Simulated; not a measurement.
# CaN2C, PBE: a self-consistent calculation at fixed positions

Program: an electronic-structure code (development build), plane waves with its own PAW datasets. The cell is a crystal's, with a point defect. It was generated, and needn't be a real material.

## Input

Lengths are in Å, energies in eV and positions fractional. Keys for the starting density, mixing and convergence are left out.

```yaml
crystal:
  lattice:
    - [1.38583, -3.47416, 0.031892]
    - [-0.008329, 2.043826, -3.199833]
    - [3.656409, 3.501526, -0.001136]
  atoms:
    - { symbol: Ca, position: [0.065428, 0.028733, 0.012993] }
    - { symbol: "N", position: [0.542785, 0.528929, 0.470352] }
    - { symbol: C, position: [0.314338, 0.605498, 0.103018] }
    - { symbol: "N", position: [0.703688, 0.428591, 0.910762] }
kpoints:
  mp_grid: { grid: [6, 6, 4], shift: [0.5, 0.0, 0.5] }
magnetization:
  spin_polarized: false
scf:
  occupations: { method: fermi_dirac }
  lower_state_search: "off"
hamiltonian:
  pseudopotentials: { kind: paw }
  xc: pbe
basis:
  ecutwfc: 420
```

## Result

- Free energy: -2827.3649 eV per cell, -706.8412 eV per atom (its zero depends on the PAW datasets)
- Energy extrapolated to zero smearing: -2827.3487 eV per cell
- Valence electrons: 24
- k-points at the start of the run: 72
- Spin: not polarised

Electrons near each atom are the smooth valence density's integral over a sphere (radii in Å: Ca 1.40, N 1.02, C 1.06). The spheres may overlap, only waves up to 11 Å⁻¹ are summed, and the values aren't ionic charges.

| Atom | Electrons |
|---|---|
| Ca 1 | 9.21 |
| N 2 | 4.40 |
| C 3 | 3.55 |
| N 4 | 4.58 |

Long-wave Fourier components of the smooth valence density, as the integral over the cell of the density times exp(-iG·r), in electrons:

| h k l | d, Å | Re | Im |
|---|---|---|---|
| 0 0 1 | 4.572 | 9.41 | -1.03 |
| 0 1 0 | 3.186 | -2.52 | -0.46 |
| 1 -1 -1 | 3.182 | -1.57 | -1.09 |
| 1 0 0 | 3.133 | 0.17 | -0.25 |
| 1 -1 0 | 2.955 | 7.57 | -2.70 |
| 0 1 1 | 2.945 | 6.26 | -2.10 |
| 1 0 -1 | 2.921 | 9.40 | -2.17 |
| 0 1 -1 | 2.374 | 2.77 | -1.07 |
| 1 -1 -2 | 2.365 | 2.70 | -2.18 |
| 1 0 1 | 2.343 | 3.04 | -1.40 |
| 0 0 2 | 2.286 | 8.29 | 1.07 |
| 1 -1 1 | 2.104 | 3.00 | -2.27 |
| 0 1 2 | 2.095 | 2.03 | -2.76 |
| 1 0 -2 | 2.094 | 4.72 | 1.00 |

This state isn't known to be the ground state.
